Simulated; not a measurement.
# C6NOH7, PBE: a self-consistent calculation at fixed positions

Program: an electronic-structure code (development build), plane waves with its own PAW datasets. The system is an isolated atom, molecule or cluster in a periodic box.

## Input

Lengths are in Å, energies in eV and positions fractional. Keys for the starting density, mixing and convergence are left out.

```yaml
crystal:
  lattice:
    - [15.639109, 0.0, 0.0]
    - [0.0, 15.625729, 0.0]
    - [0.0, 0.0, 17.408811]
  atoms:
    - { symbol: C, position: [0.564589031, 0.416874255, 0.613330807] }
    - { symbol: C, position: [0.587530508, 0.503144983, 0.628691165] }
    - { symbol: C, position: [0.549356437, 0.560211991, 0.565133922] }
    - { symbol: C, position: [0.497853476, 0.540435016, 0.512298715] }
    - { symbol: C, position: [0.473387091, 0.45602624, 0.506075465] }
    - { symbol: "N", position: [0.500561764, 0.397410035, 0.560775138] }
    - { symbol: C, position: [0.410895018, 0.42232172, 0.438854114] }
    - { symbol: O, position: [0.45872206, 0.378695436, 0.383992946] }
    - { symbol: H, position: [0.584821738, 0.371762145, 0.656278491] }
    - { symbol: H, position: [0.62855591, 0.525349146, 0.666315263] }
    - { symbol: H, position: [0.571800519, 0.628237855, 0.578105266] }
    - { symbol: H, position: [0.480805208, 0.587077634, 0.469848262] }
    - { symbol: H, position: [0.37144409, 0.383365302, 0.467167475] }
    - { symbol: H, position: [0.37741209, 0.476307682, 0.424039733] }
    - { symbol: H, position: [0.428192335, 0.387262379, 0.333684737] }
kpoints:
  mp_grid: { grid: [1, 1, 1], shift: [0.0, 0.0, 0.0] }
magnetization:
  spin_polarized: false
scf:
  occupations: { method: fermi_dirac }
  lower_state_search: "off"
hamiltonian:
  pseudopotentials: { kind: paw }
  xc: pbe
basis:
  ecutwfc: 420
```

## Result

- Free energy: -2565.2534 eV per cell, -171.0169 eV per atom (its zero depends on the PAW datasets)
- Energy extrapolated to zero smearing: -2565.2534 eV per cell
- Valence electrons: 42
- k-points at the start of the run: 1
- Spin: not polarised

Electrons near each atom are the smooth valence density's integral over a sphere (radii in Å: C 1.06, N 1.02, O 0.95, H 0.66). The spheres may overlap, only waves up to 11 Å⁻¹ are summed, and the values aren't ionic charges.

| Atom | Electrons |
|---|---|
| C 1 | 4.66 |
| C 2 | 4.53 |
| C 3 | 4.68 |
| C 4 | 5.03 |
| C 5 | 4.66 |
| N 6 | 5.30 |
| C 7 | 4.94 |
| O 8 | 5.95 |
| H 9 | 0.89 |
| H 10 | 1.01 |
| H 11 | 0.82 |
| H 12 | 0.89 |
| H 13 | 1.02 |
| H 14 | 0.97 |
| H 15 | 0.96 |

Long-wave Fourier components of the smooth valence density, as its integral over the cell times exp(-iG·r), in electrons:

| h k l | d, Å | Re | Im |
|---|---|---|---|
| 0 0 1 | 17.409 | -35.1 | 4.32 |
| 1 0 0 | 15.639 | -38.1 | 0.25 |
| 0 1 0 | 15.626 | -35.7 | -10.3 |
| 1 0 1 | 11.634 | 25.5 | -3.08 |
| 1 0 -1 | 11.634 | 38.6 | 4.36 |
| 0 1 1 | 11.629 | 27.8 | 3.52 |
| 0 1 -1 | 11.629 | 32.2 | 12.6 |
| 1 1 0 | 11.054 | 29.7 | 8.76 |
| 1 -1 0 | 11.054 | 35.0 | -10.0 |
| 1 1 1 | 9.332 | -17.4 | -1.93 |
| 1 1 -1 | 9.332 | -32.5 | -13.2 |
| 1 -1 1 | 9.332 | -26.0 | 9.27 |
| 1 -1 -1 | 9.332 | -33.3 | 4.78 |
| 0 0 2 | 8.704 | 18.8 | -6.16 |

This state isn't known to be the ground state.
